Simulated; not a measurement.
# Cu2Ir4S8, r2SCAN: a self-consistent calculation at fixed positions

Program: an electronic-structure code (development build), plane waves with its own PAW datasets. The cell is strained, with displaced atoms. It was generated, and needn't be a real material.

## Input

Lengths are in Å, energies in eV and positions fractional. Keys for the starting density, mixing and convergence are left out.

```yaml
crystal:
  lattice:
    - [-0.002801, 6.826033, -0.001739]
    - [6.826648, -0.002801, 0.000129]
    - [3.41183, 3.412886, -4.992777]
  atoms:
    - { symbol: Cu, position: [0.975739, 0.98004, 0.004798] }
    - { symbol: Cu, position: [0.794964, 0.278564, 0.473971] }
    - { symbol: Ir, position: [0.866907, 0.627289, 0.772345] }
    - { symbol: Ir, position: [0.352125, 0.622511, 0.289572] }
    - { symbol: Ir, position: [0.41419, 0.630696, 0.754843] }
    - { symbol: Ir, position: [0.354409, 0.121586, 0.268009] }
    - { symbol: S, position: [0.628163, 0.387479, 0.226549] }
    - { symbol: S, position: [0.14435, 0.391637, 0.701102] }
    - { symbol: S, position: [0.127015, 0.387794, 0.247126] }
    - { symbol: S, position: [0.143119, 0.888351, 0.710039] }
    - { symbol: S, position: [0.12163, 0.85983, 0.288676] }
    - { symbol: S, position: [0.62517, 0.374113, 0.773376] }
    - { symbol: S, position: [0.58861, 0.850595, 0.29633] }
    - { symbol: S, position: [0.589866, 0.820997, 0.824152] }
kpoints:
  mp_grid: { grid: [3, 3, 4], shift: [0.0, 0.0, 0.0] }
magnetization:
  spin_polarized: false
scf:
  occupations: { method: fermi_dirac, width: 0.0317 }
  lower_state_search: "off"
hamiltonian:
  pseudopotentials: { kind: paw }
  xc: r2scan
basis:
  ecutwfc: 500
```

## Result

- Free energy: -68307.4796 eV per cell, -4879.1057 eV per atom (its zero depends on the PAW datasets)
- Energy extrapolated to zero smearing: -68307.4650 eV per cell
- Valence electrons: 154
- k-points at the start of the run: 19
- Spin: not polarised

Electrons near each atom are the smooth valence density's integral over a sphere (radii in Å: Cu 1.40, Ir 1.40, S 1.32). The spheres may overlap, only waves up to 11 Å⁻¹ are summed, and the values aren't ionic charges.

| Atom | Electrons |
|---|---|
| Cu 1 | 18.79 |
| Cu 2 | 19.18 |
| Ir 3 | 16.37 |
| Ir 4 | 16.70 |
| Ir 5 | 16.34 |
| Ir 6 | 16.36 |
| S 7 | 5.60 |
| S 8 | 5.78 |
| S 9 | 5.99 |
| S 10 | 5.73 |
| S 11 | 5.70 |
| S 12 | 5.65 |
| S 13 | 5.72 |
| S 14 | 5.87 |

Long-wave Fourier components of the smooth valence density, as its integral over the cell times exp(-iG·r), in electrons:

| h k l | d, Å | Re | Im |
|---|---|---|---|
| 1 0 1 | 5.636 | -9.59 | 7.92 |
| 0 1 0 | 5.635 | -8.35 | 8.22 |
| 0 1 1 | 5.635 | -4.66 | -1.38 |
| 1 0 0 | 5.634 | -0.02 | -2.56 |
| 0 0 1 | 4.992 | -3.79 | -3.43 |
| 1 -1 0 | 4.829 | 3.30 | 1.84 |
| 1 1 1 | 4.825 | 2.01 | 8.56 |
| 1 -1 1 | 3.471 | 31.7 | 2.42 |
| 1 -1 -1 | 3.470 | 30.8 | -9.80 |
| 1 1 2 | 3.470 | 31.3 | 4.94 |
| 1 1 0 | 3.469 | 28.8 | -8.58 |
| 0 2 1 | 3.413 | 30.2 | -0.88 |
| 2 0 1 | 3.413 | 30.3 | 5.75 |
| 1 0 2 | 2.992 | 28.2 | 23.2 |

This state isn't known to be the ground state.
